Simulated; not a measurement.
# HgW2, HSE06: a self-consistent calculation at fixed positions

Program: an electronic-structure code (development build), plane waves with its own PAW datasets. The cell is a known structure type with other elements put in, at an estimated volume. It was generated, and needn't be a real material.

## Input

Lengths are in Å, energies in eV and positions fractional. Keys for the starting density, mixing and convergence are left out.

```yaml
crystal:
  lattice:
    - [0.0, 2.93780072, 2.93780072]
    - [2.93780072, 0.0, 2.93780072]
    - [2.93780072, 2.93780072, 0.0]
  atoms:
    - { symbol: Hg, position: [0.0, 0.0, 0.0], spin: 0.0 }
    - { symbol: W, position: [0.25, 0.25, 0.25], spin: 0.7 }
    - { symbol: W, position: [0.75, 0.75, 0.75], spin: 0.7 }
  symmetry: { detect: false, time_reversal: true }
kpoints:
  mp_grid: { grid: [3, 3, 3], shift: [0, 0, 0] }
magnetization:
  spin_polarized: true
scf:
  occupations: { method: gaussian, width: 0.0723 }
hamiltonian:
  pseudopotentials: { kind: paw }
  xc: hse06
basis:
  ecutwfc: 420
```

## Result

The hybrid ran on the mesh above. Its free energy and density were then corrected to a 5×5×5 mesh, by adding the change that a PBE run showed between the two meshes.

- Free energy: -34581.2922 eV per cell, -11527.0974 eV per atom (its zero depends on the PAW datasets)
- Valence electrons: 48
- k-points at the start of the run: 14
- Spin: collinear
- Total spin moment of the cell: about 0.2 μB

Electrons near each atom are the smooth valence density's integral over a sphere (radii in Å: Hg 1.40, W 1.40). The spheres may overlap, only waves up to 11 Å⁻¹ are summed, and the values aren't ionic charges. The spin moments are the program's own, from other spheres that don't overlap.

| Atom | Electrons | Spin moment, μB |
|---|---|---|
| Hg 1 | 19.75 | 0.01 |
| W 2 | 12.66 | 0.06 |
| W 3 | 12.66 | 0.06 |

Long-wave Fourier components of the smooth valence density, as its integral over the cell times exp(-iG·r), in electrons:

| h k l | d, Å | Re | Im |
|---|---|---|---|
| 0 0 1 | 3.392 | 13.6 | 0.00 |
| 0 1 0 | 3.392 | 13.6 | 0.00 |
| 1 0 0 | 3.392 | 13.6 | 0.00 |
| 1 1 1 | 3.392 | 13.6 | 0.00 |
| 0 1 1 | 2.938 | -1.98 | 0.00 |
| 1 0 1 | 2.938 | -1.98 | 0.00 |
| 1 1 0 | 2.938 | -1.98 | 0.00 |
| 1 2 1 | 2.077 | 16.5 | 0.00 |
| 2 1 1 | 2.077 | 16.5 | 0.00 |
| 0 1 -1 | 2.077 | 16.5 | 0.00 |
| 1 0 -1 | 2.077 | 16.4 | 0.00 |
| 1 1 2 | 2.077 | 16.4 | 0.00 |
| 1 -1 0 | 2.077 | 16.4 | 0.00 |
| 0 1 2 | 1.772 | 6.06 | 0.00 |

This state isn't known to be the ground state.
